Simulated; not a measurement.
# Hg4Br4S3Cu4, RPBE: a self-consistent calculation at fixed positions

Program: an electronic-structure code (development build), plane waves with its own PAW datasets. The cell is a crystal's, with a point defect. It was generated, and needn't be a real material.

## Input

Lengths are in Å, energies in eV and positions fractional. Keys for the starting density, mixing and convergence are left out.

```yaml
crystal:
  lattice:
    - [10.130435, -0.00206, -0.007771]
    - [-0.00189, 9.269945, -0.005242]
    - [-0.003213, -0.002362, 4.177067]
  atoms:
    - { symbol: Hg, position: [0.242846, 0.227403, 0.503606] }
    - { symbol: Hg, position: [0.754519, 0.771886, 0.510587] }
    - { symbol: Br, position: [0.237223, 0.985303, 0.010655] }
    - { symbol: Br, position: [0.748063, 0.027777, 0.963726] }
    - { symbol: Hg, position: [0.494932, 0.496347, 0.466117] }
    - { symbol: Hg, position: [0.006822, 0.487367, 0.503861] }
    - { symbol: S, position: [0.481369, 0.241464, 0.480284] }
    - { symbol: S, position: [0.510293, 0.757186, 0.530191] }
    - { symbol: S, position: [0.993025, 0.753904, 0.475639] }
    - { symbol: Br, position: [0.244661, 0.516562, 0.980244] }
    - { symbol: Br, position: [0.773241, 0.462015, 0.980959] }
    - { symbol: Cu, position: [0.564634, 0.196884, 0.993071] }
    - { symbol: Cu, position: [0.41609, 0.779973, 0.005113] }
    - { symbol: Cu, position: [0.080923, 0.790978, 0.007112] }
    - { symbol: Cu, position: [0.933826, 0.210204, 0.027524] }
kpoints:
  mp_grid: { grid: [2, 2, 4], shift: [0.0, 0.0, 0.0] }
magnetization:
  spin_polarized: false
scf:
  occupations: { method: fermi_dirac, width: 0.0628 }
  lower_state_search: "off"
hamiltonian:
  pseudopotentials: { kind: paw }
  xc: rpbe
basis:
  ecutwfc: 420
```

## Result

- Free energy: -95710.1085 eV per cell, -6380.6739 eV per atom (its zero depends on the PAW datasets)
- Energy extrapolated to zero smearing: -95710.1079 eV per cell
- Valence electrons: 202
- k-points at the start of the run: 12
- Spin: not polarised

Electrons near each atom are the smooth valence density's integral over a sphere (radii in Å: Hg 1.40, Br 1.40, S 1.32, Cu 1.40). The spheres may overlap, only waves up to 11 Å⁻¹ are summed, and the values aren't ionic charges.

| Atom | Electrons |
|---|---|
| Hg 1 | 18.51 |
| Hg 2 | 18.55 |
| Br 3 | 6.12 |
| Br 4 | 6.11 |
| Hg 5 | 18.58 |
| Hg 6 | 18.45 |
| S 7 | 5.48 |
| S 8 | 5.42 |
| S 9 | 5.45 |
| Br 10 | 6.05 |
| Br 11 | 6.03 |
| Cu 12 | 18.48 |
| Cu 13 | 18.39 |
| Cu 14 | 18.52 |
| Cu 15 | 17.95 |

Long-wave Fourier components of the smooth valence density, as its integral over the cell times exp(-iG·r), in electrons:

| h k l | d, Å | Re | Im |
|---|---|---|---|
| 1 0 0 | 10.130 | -2.39 | -5.06 |
| 0 1 0 | 9.270 | -13.0 | 2.83 |
| 1 -1 0 | 6.840 | 1.28 | -1.65 |
| 1 1 0 | 6.838 | -3.42 | 4.85 |
| 2 0 0 | 5.065 | 33.5 | 0.64 |
| 0 2 0 | 4.635 | -51.2 | -0.18 |
| 2 -1 0 | 4.446 | -24.3 | -1.83 |
| 2 1 0 | 4.444 | -26.2 | -4.94 |
| 1 -2 0 | 4.215 | -2.02 | -4.37 |
| 1 2 0 | 4.214 | 8.15 | 8.26 |
| 0 0 1 | 4.177 | 9.81 | -3.43 |
| 1 0 -1 | 3.864 | 4.65 | -1.51 |
| 1 0 1 | 3.860 | 1.16 | -2.66 |
| 0 1 -1 | 3.810 | 42.3 | -3.76 |

This state isn't known to be the ground state.
